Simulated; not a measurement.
# Rb4N4C4S4, PBE: a self-consistent calculation at fixed positions

Program: an electronic-structure code (development build), plane waves with its own PAW datasets. The cell is a known structure type with other elements put in, then strained and with its atoms displaced. It was generated, and needn't be a real material.

## Input

Lengths are in Å, energies in eV and positions fractional. Keys for the starting density, mixing and convergence are left out.

```yaml
crystal:
  lattice:
    - [6.955327, 0.047238, 0.151721]
    - [0.053764, 7.623068, 0.102248]
    - [0.151152, 0.089501, 6.845662]
  atoms:
    - { symbol: Rb, position: [0.21319, 0.00034, 0.746123] }
    - { symbol: Rb, position: [0.78692, 0.496192, 0.243797] }
    - { symbol: Rb, position: [0.789953, 0.002828, 0.24827] }
    - { symbol: Rb, position: [0.210736, 0.49786, 0.748003] }
    - { symbol: "N", position: [0.0794, 0.247234, 0.401322] }
    - { symbol: "N", position: [0.919815, 0.251032, 0.89966] }
    - { symbol: "N", position: [0.080639, 0.751537, 0.096973] }
    - { symbol: "N", position: [0.915923, 0.751995, 0.598833] }
    - { symbol: C, position: [0.204219, 0.249062, 0.282884] }
    - { symbol: C, position: [0.794681, 0.249298, 0.780917] }
    - { symbol: C, position: [0.204636, 0.749645, 0.21915] }
    - { symbol: C, position: [0.7942, 0.749503, 0.718674] }
    - { symbol: S, position: [0.385071, 0.245648, 0.100058] }
    - { symbol: S, position: [0.615016, 0.247218, 0.596979] }
    - { symbol: S, position: [0.383917, 0.750108, 0.404442] }
    - { symbol: S, position: [0.613234, 0.750226, 0.904672] }
kpoints:
  mp_grid: { grid: [3, 3, 3], shift: [0.0, 0.0, 0.5] }
magnetization:
  spin_polarized: false
scf:
  occupations: { method: fermi_dirac }
  lower_state_search: "off"
hamiltonian:
  pseudopotentials: { kind: paw }
  xc: pbe
basis:
  ecutwfc: 420
```

## Result

- Free energy: -19222.5191 eV per cell, -1201.4074 eV per atom (its zero depends on the PAW datasets)
- Energy extrapolated to zero smearing: -19222.5191 eV per cell
- Valence electrons: 96
- k-points at the start of the run: 14
- Spin: not polarised

Electrons near each atom are the smooth valence density's integral over a sphere (radii in Å: Rb 1.40, N 1.02, C 1.06, S 1.32). The spheres may overlap, only waves up to 11 Å⁻¹ are summed, and the values aren't ionic charges.

| Atom | Electrons |
|---|---|
| Rb 1 | 7.47 |
| Rb 2 | 7.47 |
| Rb 3 | 7.47 |
| Rb 4 | 7.47 |
| N 5 | 5.34 |
| N 6 | 5.19 |
| N 7 | 5.17 |
| N 8 | 5.35 |
| C 9 | 4.76 |
| C 10 | 4.45 |
| C 11 | 4.41 |
| C 12 | 4.78 |
| S 13 | 5.49 |
| S 14 | 5.38 |
| S 15 | 5.37 |
| S 16 | 5.47 |

Long-wave Fourier components of the smooth valence density, as its integral over the cell times exp(-iG·r), in electrons:

| h k l | d, Å | Re | Im |
|---|---|---|---|
| 0 1 0 | 7.621 | 0.43 | -0.43 |
| 1 0 0 | 6.950 | 11.9 | 0.05 |
| 1 1 0 | 5.169 | 0.13 | -0.33 |
| 0 1 1 | 5.157 | -0.60 | 0.05 |
| 1 -1 0 | 5.102 | -0.12 | 0.06 |
| 0 1 -1 | 5.025 | -0.04 | 0.23 |
| 1 0 1 | 4.984 | 1.49 | 0.49 |
| 1 0 -1 | 4.772 | -1.46 | 0.50 |
| 1 1 1 | 4.226 | -0.29 | -0.68 |
| 1 -1 1 | 4.118 | -0.36 | -0.17 |
| 1 -1 -1 | 4.061 | -0.06 | -0.27 |
| 1 1 -1 | 4.028 | 0.03 | 0.33 |
| 0 2 0 | 3.810 | -19.5 | -0.11 |
| 2 0 0 | 3.475 | -16.3 | 0.10 |

This state isn't known to be the ground state.
